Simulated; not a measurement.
# Al2F6, r2SCAN: a self-consistent calculation at fixed positions

Program: an electronic-structure code (development build), plane waves with its own PAW datasets. The cell is strained, with displaced atoms. It was generated, and needn't be a real material.

## Input

Lengths are in Å, energies in eV and positions fractional. Keys for the starting density, mixing and convergence are left out.

```yaml
crystal:
  lattice:
    - [2.447086, 4.251404, 0.042081]
    - [-2.489434, 4.275853, 0.024266]
    - [0.029124, -2.81015, 4.041155]
  atoms:
    - { symbol: Al, position: [0.006355, 0.990042, 0.006585] }
    - { symbol: F, position: [0.189423, 0.32522, 0.241975] }
    - { symbol: F, position: [0.753478, 0.175504, 0.256551] }
    - { symbol: F, position: [0.322513, 0.75934, 0.259647] }
    - { symbol: F, position: [0.817821, 0.677825, 0.758723] }
    - { symbol: F, position: [0.251864, 0.822708, 0.744798] }
    - { symbol: F, position: [0.676084, 0.252921, 0.759122] }
    - { symbol: Al, position: [0.490942, 0.494269, 0.50452] }
kpoints:
  mp_grid: { grid: [5, 5, 5], shift: [0.5, 0.0, 0.5] }
magnetization:
  spin_polarized: false
scf:
  occupations: { method: fermi_dirac, width: 0.0229 }
  lower_state_search: "off"
hamiltonian:
  pseudopotentials: { kind: paw }
  xc: r2scan
basis:
  ecutwfc: 500
```

## Result

- Free energy: -5952.6858 eV per cell, -744.0857 eV per atom (its zero depends on the PAW datasets)
- Energy extrapolated to zero smearing: -5952.6858 eV per cell
- Valence electrons: 48
- k-points at the start of the run: 63
- Spin: not polarised

Electrons near each atom are the smooth valence density's integral over a sphere (radii in Å: Al 1.40, F 0.96). The spheres may overlap, only waves up to 11 Å⁻¹ are summed, and the values aren't ionic charges.

| Atom | Electrons |
|---|---|
| Al 1 | 4.75 |
| F 2 | 6.88 |
| F 3 | 6.87 |
| F 4 | 6.87 |
| F 5 | 6.86 |
| F 6 | 6.88 |
| F 7 | 6.86 |
| Al 8 | 5.27 |

Long-wave Fourier components of the smooth valence density, as the integral over the cell of the density times exp(-iG·r), in electrons:

| h k l | d, Å | Re | Im |
|---|---|---|---|
| 0 0 1 | 4.063 | 0.16 | -0.01 |
| 0 1 0 | 4.049 | 0.23 | 0.11 |
| 1 0 0 | 4.034 | -0.59 | -0.21 |
| 1 1 -1 | 4.004 | -1.57 | 0.19 |
| 1 1 0 | 3.519 | 10.6 | 0.01 |
| 0 1 -1 | 3.506 | 10.1 | -0.08 |
| 1 0 -1 | 3.465 | 11.0 | 0.66 |
| 1 0 1 | 2.494 | -7.62 | 0.50 |
| 0 1 1 | 2.486 | -8.00 | -0.84 |
| 1 2 -1 | 2.474 | -11.0 | 0.53 |
| 1 -1 0 | 2.468 | -11.1 | -0.28 |
| 1 1 -2 | 2.461 | -7.26 | -0.90 |
| 2 1 -1 | 2.452 | -12.0 | 0.93 |
| 1 1 1 | 2.131 | -0.38 | 0.31 |

This state isn't known to be the ground state.
